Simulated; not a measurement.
# La4Co6, PBEsol +U: a self-consistent calculation at fixed positions

Program: an electronic-structure code (development build), plane waves with its own PAW datasets. The cell matches entry 1524411 of the Crystallography Open Database, at 0.970 times its volume per atom.

## Input

Lengths are in Å, energies in eV and positions fractional. Keys for the starting density, mixing and convergence are left out.

```yaml
crystal:
  lattice:
    - [4.804036, 0.0, 0.0]
    - [2.402018, -5.122788, 0.0]
    - [0.0, 0.0, -7.722293]
  atoms:
    - { symbol: La, position: [0.154, 0.692, 0.593] }
    - { symbol: La, position: [0.346, 0.308, 0.093] }
    - { symbol: La, position: [0.846, 0.308, 0.407] }
    - { symbol: La, position: [0.654, 0.692, 0.907] }
    - { symbol: Co, position: [0.662, 0.176, 0.75], spin: 3.0 }
    - { symbol: Co, position: [0.838, 0.824, 0.25], spin: 3.0 }
    - { symbol: Co, position: [0.338, 0.824, 0.25], spin: 3.0 }
    - { symbol: Co, position: [0.162, 0.176, 0.75], spin: 3.0 }
    - { symbol: Co, position: [0.0, 0.0, 0.0], spin: 3.0 }
    - { symbol: Co, position: [0.5, 0.0, 0.5], spin: 3.0 }
kpoints:
  mp_grid: { grid: [4, 4, 3], shift: [0.0, 0.5, 0.0] }
magnetization:
  spin_polarized: true
  magnetic_field: 6.76
scf:
  occupations: { method: cold, width: 0.012 }
  lower_state_search: "off"
hamiltonian:
  pseudopotentials: { kind: paw }
  xc: pbesol
  hubbard:
    projectors: all-electron-ortho-atomic
    sites:
      - { l: d, u_eff: 2.86, site: 4 }
      - { l: d, u_eff: 2.86, site: 5 }
      - { l: d, u_eff: 2.86, site: 6 }
      - { l: d, u_eff: 2.86, site: 7 }
      - { l: d, u_eff: 2.86, site: 8 }
      - { l: d, u_eff: 2.86, site: 9 }
basis:
  ecutwfc: 420
```

## Result

- Free energy: -55191.4705 eV per cell, -5519.1470 eV per atom (its zero depends on the PAW datasets)
- Energy extrapolated to zero smearing: -55191.4706 eV per cell
- Valence electrons: 146
- k-points at the start of the run: 24 (the crystal's symmetry wasn't imposed)
- Spin: collinear
- Total spin moment of the cell: about 7.0 μB

Electrons near each atom are the smooth valence density's integral over a sphere (radii in Å: La 1.40, Co 1.39). The spheres may overlap, only waves up to 11 Å⁻¹ are summed, and the values aren't ionic charges. The spin moments are the program's own, from other spheres that don't overlap.

| Atom | Electrons | Spin moment, μB |
|---|---|---|
| La 1 | 8.35 | -0.17 |
| La 2 | 8.35 | -0.17 |
| La 3 | 8.35 | -0.17 |
| La 4 | 8.35 | -0.17 |
| Co 5 | 16.82 | 1.39 |
| Co 6 | 16.82 | 1.39 |
| Co 7 | 16.82 | 1.39 |
| Co 8 | 16.82 | 1.39 |
| Co 9 | 16.69 | 1.65 |
| Co 10 | 16.69 | 1.65 |

Long-wave Fourier components of the smooth valence density, as its integral over the cell times exp(-iG·r), in electrons:

| h k l | d, Å | Re | Im |
|---|---|---|---|
| 0 1 0 | 5.123 | 47.1 | 0.00 |
| 0 1 1 | 4.269 | 38.9 | 0.00 |
| 0 1 -1 | 4.269 | -38.9 | 0.00 |
| 0 0 2 | 3.861 | -19.3 | 0.00 |
| 1 0 1 | 3.790 | 17.2 | 0.00 |
| 1 0 -1 | 3.790 | 17.2 | 0.00 |
| 1 1 1 | 3.790 | 17.2 | 0.00 |
| 1 1 -1 | 3.790 | 17.2 | 0.00 |
| 0 1 2 | 3.083 | 0.25 | 0.00 |
| 0 1 -2 | 3.083 | 0.25 | 0.00 |
| 1 0 2 | 2.888 | -11.2 | 0.00 |
| 1 0 -2 | 2.888 | 11.2 | 0.00 |
| 1 1 2 | 2.888 | 11.2 | 0.00 |
| 1 1 -2 | 2.888 | -11.2 | 0.00 |

This state isn't known to be the ground state.
